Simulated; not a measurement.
# ZnF4, r2SCAN50: a self-consistent calculation at fixed positions

Program: an electronic-structure code (development build), plane waves with its own PAW datasets. The system is an isolated atom, molecule or cluster in a periodic box.

## Input

Lengths are in Å, energies in eV and positions fractional. Keys for the starting density, mixing and convergence are left out.

```yaml
crystal:
  lattice:
    - [10.781267, 0.0, 0.0]
    - [0.0, 10.781267, 0.0]
    - [0.0, 0.0, 10.781267]
  atoms:
    - { symbol: Zn, position: [0.5, 0.5, 0.5] }
    - { symbol: F, position: [0.663462805, 0.5, 0.5] }
    - { symbol: F, position: [0.5, 0.663462805, 0.5] }
    - { symbol: F, position: [0.336537195, 0.5, 0.5] }
    - { symbol: F, position: [0.5, 0.336537195, 0.5] }
kpoints:
  mp_grid: { grid: [1, 1, 1], shift: [0, 0, 0] }
magnetization:
  spin_polarized: false
scf:
  occupations: { method: cold, width: 0.0103 }
hamiltonian:
  pseudopotentials: { kind: paw }
  xc: r2scan50
basis:
  ecutwfc: 500
```

## Result

- Free energy: -6549.5866 eV per cell, -1309.9173 eV per atom (its zero depends on the PAW datasets)
- Valence electrons: 40
- k-points at the start of the run: 1
- Spin: not polarised

Electrons near each atom are the smooth valence density's integral over a sphere (radii in Å: Zn 1.40, F 0.96). The spheres may overlap, only waves up to 11 Å⁻¹ are summed, and the values aren't ionic charges.

| Atom | Electrons |
|---|---|
| Zn 1 | 12.93 |
| F 2 | 6.64 |
| F 3 | 6.64 |
| F 4 | 6.64 |
| F 5 | 6.64 |

Long-wave Fourier components of the smooth valence density, as its integral over the cell times exp(-iG·r), in electrons:

| h k l | d, Å | Re | Im |
|---|---|---|---|
| 0 0 1 | 10.781 | -39.1 | 0.00 |
| 0 1 0 | 10.781 | -32.2 | 0.00 |
| 1 0 0 | 10.781 | -32.2 | 0.00 |
| 0 1 1 | 7.623 | 31.5 | 0.00 |
| 0 1 -1 | 7.623 | 31.5 | 0.00 |
| 1 0 1 | 7.623 | 31.5 | 0.00 |
| 1 0 -1 | 7.623 | 31.5 | 0.00 |
| 1 1 0 | 7.623 | 24.7 | 0.00 |
| 1 -1 0 | 7.623 | 24.7 | 0.00 |
| 1 1 1 | 6.225 | -24.2 | 0.00 |
| 1 1 -1 | 6.225 | -24.2 | 0.00 |
| 1 -1 1 | 6.225 | -24.2 | 0.00 |
| 1 -1 -1 | 6.225 | -24.2 | 0.00 |
| 0 0 2 | 5.391 | 36.4 | 0.00 |

This state isn't known to be the ground state.
